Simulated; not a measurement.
# Hf, PBE: a self-consistent calculation at fixed positions

Program: an electronic-structure code (development build), plane waves with its own PAW datasets. The cell is a known structure type with other elements put in, then strained and with its atoms displaced. It was generated, and needn't be a real material.

## Input

Lengths are in Å, energies in eV and positions fractional. Keys for the starting density, mixing and convergence are left out.

```yaml
crystal:
  lattice:
    - [-0.084981, 2.14766, 2.211347]
    - [2.157482, -0.031117, 2.157482]
    - [2.1244, 2.060714, 0.001965]
  atoms:
    - { symbol: Hf, position: [0.012806, 0.986368, 0.008894] }
kpoints:
  mp_grid: { grid: [7, 7, 7], shift: [0.0, 0.0, 0.0] }
magnetization:
  spin_polarized: false
scf:
  occupations: { method: gaussian, width: 0.1055 }
  lower_state_search: "off"
hamiltonian:
  pseudopotentials: { kind: paw }
  xc: pbe
basis:
  ecutwfc: 420
```

## Result

- Free energy: -15721.1665 eV per cell, -15721.1665 eV per atom (its zero depends on the PAW datasets)
- Energy extrapolated to zero smearing: -15721.1614 eV per cell
- Valence electrons: 26
- k-points at the start of the run: 172
- Spin: not polarised

Electrons near each atom are the smooth valence density's integral over a sphere (radii in Å: Hf 1.40). The spheres may overlap, only waves up to 11 Å⁻¹ are summed, and the values aren't ionic charges.

| Atom | Electrons |
|---|---|
| Hf 1 | 24.20 |

Long-wave Fourier components of the smooth valence density, as its integral over the cell times exp(-iG·r), in electrons:

| h k l | d, Å | Re | Im |
|---|---|---|---|
| 1 0 0 | 2.583 | 15.5 | -1.25 |
| 0 1 0 | 2.500 | 15.1 | 1.29 |
| 1 1 1 | 2.451 | 14.9 | -0.75 |
| 0 0 1 | 2.447 | 14.8 | -0.83 |
| 1 1 0 | 2.182 | 13.4 | 0.07 |
| 0 1 1 | 2.180 | 13.3 | 0.40 |
| 1 0 1 | 2.117 | 12.8 | -1.76 |
| 1 -1 0 | 1.562 | 8.39 | -1.41 |
| 1 0 -1 | 1.560 | 8.49 | -0.21 |
| 2 1 1 | 1.539 | 8.20 | -1.08 |
| 1 2 1 | 1.525 | 8.13 | 0.28 |
| 0 1 -1 | 1.501 | 7.80 | 1.11 |
| 1 1 2 | 1.479 | 7.60 | -0.81 |
| 1 -1 -1 | 1.344 | 6.08 | -0.67 |

This state isn't known to be the ground state.
